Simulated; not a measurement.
# YF6Rb2, r2SCAN: a self-consistent calculation at fixed positions

Program: an electronic-structure code (development build), plane waves with its own PAW datasets. The cell is a known structure type with other elements put in, then strained and with its atoms displaced. It was generated, and needn't be a real material.

## Input

Lengths are in Å, energies in eV and positions fractional. Keys for the starting density, mixing and convergence are left out.

```yaml
crystal:
  lattice:
    - [3.178745, 5.678034, -0.122892]
    - [-3.151724, 5.662434, -0.314345]
    - [0.149638, -0.197304, 5.041351]
  atoms:
    - { symbol: "Y", position: [0.007043, 0.978053, 0.996766] }
    - { symbol: F, position: [0.121555, 0.723977, 0.210853] }
    - { symbol: F, position: [0.141972, 0.165166, 0.189961] }
    - { symbol: F, position: [0.665519, 0.148415, 0.193946] }
    - { symbol: F, position: [0.790716, 0.327017, 0.749782] }
    - { symbol: F, position: [0.34416, 0.846311, 0.772481] }
    - { symbol: F, position: [0.857868, 0.822293, 0.831776] }
    - { symbol: Rb, position: [0.365691, 0.328992, 0.672998] }
    - { symbol: Rb, position: [0.655636, 0.719406, 0.297254] }
kpoints:
  mp_grid: { grid: [3, 4, 4], shift: [0.5, 0.5, 0.0] }
magnetization:
  spin_polarized: false
scf:
  occupations: { method: fermi_dirac }
  lower_state_search: "off"
hamiltonian:
  pseudopotentials: { kind: paw }
  xc: r2scan
basis:
  ecutwfc: 500
```

## Result

- Free energy: -15283.4775 eV per cell, -1698.1642 eV per atom (its zero depends on the PAW datasets)
- Energy extrapolated to zero smearing: -15283.3201 eV per cell
- Valence electrons: 71
- k-points at the start of the run: 24
- Spin: not polarised

Electrons near each atom are the smooth valence density's integral over a sphere (radii in Å: Y 1.40, F 0.96, Rb 1.40). The spheres may overlap, only waves up to 11 Å⁻¹ are summed, and the values aren't ionic charges.

| Atom | Electrons |
|---|---|
| Y 1 | 9.92 |
| F 2 | 6.81 |
| F 3 | 6.71 |
| F 4 | 6.69 |
| F 5 | 6.60 |
| F 6 | 6.66 |
| F 7 | 6.80 |
| Rb 8 | 7.44 |
| Rb 9 | 7.44 |

Long-wave Fourier components of the smooth valence density, as its integral over the cell times exp(-iG·r), in electrons:

| h k l | d, Å | Re | Im |
|---|---|---|---|
| 1 1 0 | 5.657 | 9.67 | 3.09 |
| 1 0 0 | 5.538 | 7.67 | 2.25 |
| 0 1 0 | 5.499 | 13.5 | 2.88 |
| 0 0 1 | 5.023 | 13.4 | -0.18 |
| 1 1 -1 | 3.910 | 6.92 | -0.65 |
| 0 1 -1 | 3.888 | 10.9 | 6.45 |
| 1 0 1 | 3.748 | 10.9 | -2.69 |
| 1 0 -1 | 3.694 | 12.7 | 4.49 |
| 1 1 1 | 3.619 | 10.0 | 5.25 |
| 0 1 1 | 3.553 | 12.3 | -0.74 |
| 2 1 0 | 3.251 | 2.59 | 2.06 |
| 1 2 0 | 3.227 | 3.07 | -2.32 |
| 1 -1 0 | 3.161 | 3.76 | -4.92 |
| 1 2 -1 | 2.844 | -4.97 | 1.92 |

This state isn't known to be the ground state.
